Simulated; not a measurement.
# F2Li5SNi, r2SCAN: a self-consistent calculation at fixed positions

Program: an electronic-structure code (development build), plane waves with its own PAW datasets. The cell is a known structure type with other elements put in, at an estimated volume. It was generated, and needn't be a real material.

## Input

Lengths are in Å, energies in eV and positions fractional. Keys for the starting density, mixing and convergence are left out.

```yaml
crystal:
  lattice:
    - [4.07909143, 0.0, 0.0]
    - [0.0, 4.07909143, 0.0]
    - [0.0, 0.0, 7.24798811]
  atoms:
    - { symbol: F, position: [0.0, 0.0, 0.2191], spin: 0.0 }
    - { symbol: F, position: [0.0, 0.0, 0.7809], spin: 0.0 }
    - { symbol: Li, position: [0.0, 0.5, 0.2575], spin: 0.0 }
    - { symbol: Li, position: [0.5, 0.0, 0.2575], spin: 0.0 }
    - { symbol: Li, position: [0.0, 0.5, 0.7425], spin: 0.0 }
    - { symbol: Li, position: [0.5, 0.0, 0.7425], spin: 0.0 }
    - { symbol: S, position: [0.5, 0.5, 0.5], spin: 0.0 }
    - { symbol: Li, position: [0.0, 0.0, 0.5], spin: 0.0 }
    - { symbol: Ni, position: [0.0, 0.0, 0.0], spin: 2.0 }
kpoints:
  mp_grid: { grid: [5, 5, 3], shift: [0.5, 0.5, 0.5] }
magnetization:
  spin_polarized: true
scf:
  occupations: { method: gaussian, width: 0.2664 }
hamiltonian:
  pseudopotentials: { kind: paw }
  xc: r2scan
basis:
  ecutwfc: 500
```

## Result

- Free energy: -9400.7193 eV per cell, -1044.5244 eV per atom (its zero depends on the PAW datasets)
- Energy extrapolated to zero smearing: -9400.6847 eV per cell
- Valence electrons: 53
- k-points at the start of the run: 12
- Spin: collinear
- Total spin moment of the cell: about 0.3 μB

Electrons near each atom are the smooth valence density's integral over a sphere (radii in Å: F 0.96, Li 1.40, S 1.32, Ni 1.38). The spheres may overlap, only waves up to 11 Å⁻¹ are summed, and the values aren't ionic charges. The spin moments are the program's own, from other spheres that don't overlap.

| Atom | Electrons | Spin moment, μB |
|---|---|---|
| F 1 | 6.97 | 0.01 |
| F 2 | 6.97 | 0.01 |
| Li 3 | 2.83 | 0.00 |
| Li 4 | 2.83 | 0.00 |
| Li 5 | 2.83 | 0.00 |
| Li 6 | 2.83 | 0.00 |
| S 7 | 5.32 | 0.01 |
| Li 8 | 2.87 | 0.00 |
| Ni 9 | 19.87 | 0.12 |

Long-wave Fourier components of the smooth valence density, as its integral over the cell times exp(-iG·r), in electrons:

| h k l | d, Å | Re | Im |
|---|---|---|---|
| 0 0 1 | 7.248 | 11.5 | 0.00 |
| 0 1 0 | 4.079 | 25.5 | 0.00 |
| 1 0 0 | 4.079 | 25.5 | 0.00 |
| 0 0 2 | 3.624 | 1.76 | 0.00 |
| 0 1 1 | 3.555 | 18.3 | 0.00 |
| 0 1 -1 | 3.555 | 18.3 | 0.00 |
| 1 0 1 | 3.555 | 18.3 | 0.00 |
| 1 0 -1 | 3.555 | 18.3 | 0.00 |
| 1 1 0 | 2.884 | 21.1 | 0.00 |
| 1 -1 0 | 2.884 | 21.1 | 0.00 |
| 0 1 2 | 2.709 | 2.94 | 0.00 |
| 0 1 -2 | 2.709 | 2.94 | 0.00 |
| 1 0 2 | 2.709 | 2.94 | 0.00 |
| 1 0 -2 | 2.709 | 2.94 | 0.00 |

This state isn't known to be the ground state.
